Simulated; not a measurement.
# Br2N2Hf2, a composed functional: a self-consistent calculation at fixed positions

Program: an electronic-structure code (development build), plane waves with its own PAW datasets. The cell is strained, with displaced atoms. It was generated, and needn't be a real material.

## Input

Lengths are in Å, energies in eV and positions fractional. Keys for the starting density, mixing and convergence are left out.

```yaml
crystal:
  lattice:
    - [4.030836, -0.000443, 0.009185]
    - [-0.000383, 3.486512, 0.005909]
    - [0.019287, 0.014344, 8.511589]
  atoms:
    - { symbol: Br, position: [0.251435, 0.267368, 0.33153] }
    - { symbol: Br, position: [0.75575, 0.758659, 0.654204] }
    - { symbol: "N", position: [0.259989, 0.262645, 0.956389] }
    - { symbol: "N", position: [0.752375, 0.74472, 0.044004] }
    - { symbol: Hf, position: [0.259142, 0.768848, 0.096477] }
    - { symbol: Hf, position: [0.731788, 0.265137, 0.898229] }
kpoints:
  mp_grid: { grid: [5, 5, 2], shift: [0.0, 0.0, 0.5] }
magnetization:
  spin_polarized: false
scf:
  occupations: { method: cold, width: 0.0443 }
  lower_state_search: "off"
hamiltonian:
  pseudopotentials: { kind: paw }
  xc: { exchange: r2scan, correlation: pbe }
basis:
  ecutwfc: 500
```

## Result

- Free energy: -37828.0175 eV per cell, -6304.6696 eV per atom (its zero depends on the PAW datasets)
- Energy extrapolated to zero smearing: -37828.0175 eV per cell
- Valence electrons: 76
- k-points at the start of the run: 25
- Spin: not polarised

Electrons near each atom are the smooth valence density's integral over a sphere (radii in Å: Br 1.40, N 1.02, Hf 1.40). The spheres may overlap, only waves up to 11 Å⁻¹ are summed, and the values aren't ionic charges.

| Atom | Electrons |
|---|---|
| Br 1 | 6.23 |
| Br 2 | 6.19 |
| N 3 | 5.23 |
| N 4 | 5.20 |
| Hf 5 | 24.44 |
| Hf 6 | 24.40 |

Long-wave Fourier components of the smooth valence density, as its integral over the cell times exp(-iG·r), in electrons:

| h k l | d, Å | Re | Im |
|---|---|---|---|
| 0 0 1 | 8.511 | 42.2 | 0.34 |
| 0 0 2 | 4.256 | 16.6 | 0.04 |
| 1 0 0 | 4.031 | -3.58 | -0.10 |
| 1 0 1 | 3.649 | -29.8 | -1.36 |
| 1 0 -1 | 3.637 | 23.8 | -0.12 |
| 0 1 0 | 3.486 | -0.21 | -0.02 |
| 0 1 1 | 3.230 | 17.5 | -1.76 |
| 0 1 -1 | 3.223 | -17.4 | 1.89 |
| 1 0 2 | 2.933 | -24.9 | -1.88 |
| 1 0 -2 | 2.920 | 22.7 | 0.53 |
| 0 0 3 | 2.837 | 0.06 | 0.20 |
| 0 1 2 | 2.701 | 37.9 | -2.30 |
| 0 1 -2 | 2.692 | -37.8 | 5.00 |
| 1 -1 0 | 2.637 | -20.6 | -4.12 |

This state isn't known to be the ground state.
